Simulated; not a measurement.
# Mn2O2Br2, r2SCAN +U: a self-consistent calculation at fixed positions

Program: an electronic-structure code (development build), plane waves with its own PAW datasets. The cell is a known structure type with other elements put in, then strained and with its atoms displaced. It was generated, and needn't be a real material.

## Input

Lengths are in Å, energies in eV and positions fractional. Keys for the starting density, mixing and convergence are left out.

```yaml
crystal:
  lattice:
    - [3.792603, 0.008865, -0.032078]
    - [0.008865, 3.90718, 0.05407]
    - [-0.060383, 0.101781, 7.169489]
  atoms:
    - { symbol: Mn, position: [0.963674, 0.510922, 0.17561] }
    - { symbol: Mn, position: [0.47121, 0.003721, 0.83859] }
    - { symbol: O, position: [0.977701, 0.967164, 0.979673] }
    - { symbol: O, position: [0.474201, 0.475055, 0.014651] }
    - { symbol: Br, position: [0.986636, 0.529324, 0.626102] }
    - { symbol: Br, position: [0.501736, 0.036299, 0.36178] }
kpoints:
  mp_grid: { grid: [5, 5, 3], shift: [0.0, 0.5, 0.5] }
magnetization:
  spin_polarized: false
scf:
  occupations: { method: fermi_dirac }
  lower_state_search: "off"
hamiltonian:
  pseudopotentials: { kind: paw }
  xc: r2scan
  hubbard:
    projectors: all-electron-ortho-atomic
    sites: [{ species: Mn, l: d, u: 5.83, j: 0.86 }]
basis:
  ecutwfc: 500
```

## Result

- Free energy: -14518.9921 eV per cell, -2419.8320 eV per atom (its zero depends on the PAW datasets)
- Energy extrapolated to zero smearing: -14518.9890 eV per cell
- Valence electrons: 56
- k-points at the start of the run: 38
- Spin: not polarised

Electrons near each atom are the smooth valence density's integral over a sphere (radii in Å: Mn 1.40, O 0.95, Br 1.40). The spheres may overlap, only waves up to 11 Å⁻¹ are summed, and the values aren't ionic charges.

| Atom | Electrons |
|---|---|
| Mn 1 | 13.61 |
| Mn 2 | 13.66 |
| O 3 | 5.52 |
| O 4 | 5.51 |
| Br 5 | 6.05 |
| Br 6 | 6.07 |

Eigenvalues of the Hubbard occupation matrices (for one spin):

- Mn 1 3d: 0.10 0.20 0.28 1.00 1.00
- Mn 2 3d: 0.14 0.20 0.22 1.00 1.00

Long-wave Fourier components of the smooth valence density, as its integral over the cell times exp(-iG·r), in electrons:

| h k l | d, Å | Re | Im |
|---|---|---|---|
| 0 0 1 | 7.167 | 16.8 | -0.70 |
| 0 1 0 | 3.906 | -0.08 | 0.59 |
| 1 0 0 | 3.792 | -0.08 | 0.81 |
| 0 0 2 | 3.583 | -2.45 | 1.30 |
| 0 1 1 | 3.471 | 0.59 | 15.3 |
| 0 1 -1 | 3.390 | 1.43 | -14.2 |
| 1 0 -1 | 3.376 | -4.56 | 11.9 |
| 1 0 1 | 3.329 | 2.45 | -12.4 |
| 1 1 0 | 2.728 | -15.7 | 0.46 |
| 1 -1 0 | 2.714 | -14.7 | -6.13 |
| 0 1 2 | 2.678 | 2.34 | 22.2 |
| 1 0 -2 | 2.627 | -4.16 | 17.5 |
| 0 1 -2 | 2.604 | -0.23 | -21.6 |
| 1 0 2 | 2.583 | 1.98 | -18.4 |

This state isn't known to be the ground state.
